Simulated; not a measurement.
# Ca2Hg, PBE: a self-consistent calculation at fixed positions

Program: an electronic-structure code (development build), plane waves with its own PAW datasets. The cell is a known structure type with other elements put in, then strained and with its atoms displaced. It was generated, and needn't be a real material.

## Input

Lengths are in Å, energies in eV and positions fractional. Keys for the starting density, mixing and convergence are left out.

```yaml
crystal:
  lattice:
    - [0.003662, 3.787059, -0.037756]
    - [3.755172, 0.003662, -0.021397]
    - [1.918111, 1.963636, -7.01885]
  atoms:
    - { symbol: Ca, position: [0.370615, 0.355517, 0.254702] }
    - { symbol: Ca, position: [0.663901, 0.646218, 0.726084] }
    - { symbol: Hg, position: [0.995124, 0.004315, 0.003542] }
kpoints:
  mp_grid: { grid: [5, 5, 3], shift: [0.5, 0.5, 0.0] }
magnetization:
  spin_polarized: false
scf:
  occupations: { method: fermi_dirac, width: 0.0906 }
  lower_state_search: "off"
hamiltonian:
  pseudopotentials: { kind: paw }
  xc: pbe
basis:
  ecutwfc: 420
```

## Result

- Free energy: -17448.2510 eV per cell, -5816.0837 eV per atom (its zero depends on the PAW datasets)
- Energy extrapolated to zero smearing: -17448.2128 eV per cell
- Valence electrons: 40
- k-points at the start of the run: 38
- Spin: not polarised

Electrons near each atom are the smooth valence density's integral over a sphere (radii in Å: Ca 1.40, Hg 1.40). The spheres may overlap, only waves up to 11 Å⁻¹ are summed, and the values aren't ionic charges.

| Atom | Electrons |
|---|---|
| Ca 1 | 8.39 |
| Ca 2 | 8.36 |
| Hg 3 | 18.62 |

Long-wave Fourier components of the smooth valence density, as its integral over the cell times exp(-iG·r), in electrons:

| h k l | d, Å | Re | Im |
|---|---|---|---|
| 0 0 1 | 6.988 | 16.7 | -0.51 |
| 1 0 1 | 3.673 | 4.98 | 0.59 |
| 1 0 0 | 3.637 | 6.68 | 1.28 |
| 0 1 1 | 3.637 | 5.02 | -1.23 |
| 0 1 0 | 3.616 | 6.55 | -0.36 |
| 0 0 2 | 3.494 | 1.73 | -2.10 |
| 1 0 2 | 2.967 | 20.4 | -0.06 |
| 0 1 2 | 2.940 | 20.2 | 0.05 |
| 1 0 -1 | 2.910 | 21.1 | -0.89 |
| 0 1 -1 | 2.908 | 21.2 | -0.66 |
| 1 1 1 | 2.669 | 21.1 | -0.74 |
| 1 -1 0 | 2.664 | 21.2 | -0.38 |
| 1 1 2 | 2.511 | 11.2 | -0.43 |
| 1 -1 1 | 2.494 | 9.53 | 0.40 |

This state isn't known to be the ground state.
